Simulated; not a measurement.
# W2BiCuO8, a composed functional: a self-consistent calculation at fixed positions

Program: an electronic-structure code (development build), plane waves with its own PAW datasets. The cell is disordered. It was generated, and needn't be a real material.

## Input

Lengths are in Å, energies in eV and positions fractional. Keys for the starting density, mixing and convergence are left out.

```yaml
crystal:
  lattice:
    - [4.756939, -0.373152, 0.149282]
    - [0.862723, 6.671797, -0.126006]
    - [1.268374, 1.02363, 5.071042]
  atoms:
    - { symbol: W, position: [0.404899, 0.654967, 0.990446] }
    - { symbol: W, position: [0.880485, 0.335918, 0.170525] }
    - { symbol: Bi, position: [0.325549, 0.072251, 0.432754] }
    - { symbol: Cu, position: [0.992823, 0.634329, 0.620973] }
    - { symbol: O, position: [0.544583, 0.309008, 0.875846] }
    - { symbol: O, position: [0.070563, 0.027458, 0.902045] }
    - { symbol: O, position: [0.231816, 0.326078, 0.716143] }
    - { symbol: O, position: [0.706819, 0.939172, 0.656096] }
    - { symbol: O, position: [0.439347, 0.033543, 0.969856] }
    - { symbol: O, position: [0.667748, 0.648832, 0.35349] }
    - { symbol: O, position: [0.741773, 0.918535, 0.165533] }
    - { symbol: O, position: [0.855215, 0.193684, 0.657385] }
kpoints:
  mp_grid: { grid: [4, 3, 4], shift: [0.5, 0.0, 0.5] }
magnetization:
  spin_polarized: false
scf:
  occupations: { method: gaussian, width: 0.0132 }
  lower_state_search: "off"
hamiltonian:
  pseudopotentials: { kind: paw }
  xc:
    exchange: { pbe: { weight: 1.0, kappa: 0.487, mu: 0.1388 } }
    correlation: pbesol
basis:
  ecutwfc: 420
```

## Result

- Free energy: -43856.2398 eV per cell, -3654.6866 eV per atom (its zero depends on the PAW datasets)
- Energy extrapolated to zero smearing: -43856.2394 eV per cell
- Valence electrons: 110
- k-points at the start of the run: 24
- Spin: not polarised

Electrons near each atom are the smooth valence density's integral over a sphere (radii in Å: W 1.40, Bi 1.40, Cu 1.40, O 0.95). The spheres may overlap, only waves up to 11 Å⁻¹ are summed, and the values aren't ionic charges.

| Atom | Electrons |
|---|---|
| W 1 | 11.66 |
| W 2 | 11.75 |
| Bi 3 | 12.66 |
| Cu 4 | 18.03 |
| O 5 | 5.30 |
| O 6 | 5.30 |
| O 7 | 5.34 |
| O 8 | 5.35 |
| O 9 | 5.34 |
| O 10 | 5.30 |
| O 11 | 5.30 |
| O 12 | 5.32 |

Long-wave Fourier components of the smooth valence density, as the integral over the cell of the density times exp(-iG·r), in electrons:

| h k l | d, Å | Re | Im |
|---|---|---|---|
| 0 1 0 | 6.588 | 1.83 | -0.86 |
| 0 0 1 | 5.053 | -1.25 | 11.4 |
| 1 0 0 | 4.620 | 5.12 | 3.29 |
| 0 1 1 | 4.457 | -2.19 | -7.47 |
| 1 0 1 | 3.928 | -8.09 | 8.00 |
| 1 -1 0 | 3.785 | -8.47 | -3.91 |
| 1 1 0 | 3.780 | -14.1 | -2.26 |
| 0 1 -1 | 3.675 | 2.32 | -1.73 |
| 1 1 1 | 3.625 | 2.31 | -8.94 |
| 0 2 0 | 3.294 | 0.41 | -18.8 |
| 1 -1 1 | 3.168 | 5.99 | 14.0 |
| 1 0 -1 | 3.054 | -20.5 | -10.2 |
| 0 2 1 | 3.048 | 8.81 | 12.2 |
| 1 -1 -1 | 2.908 | -1.69 | 15.0 |

This state isn't known to be the ground state.
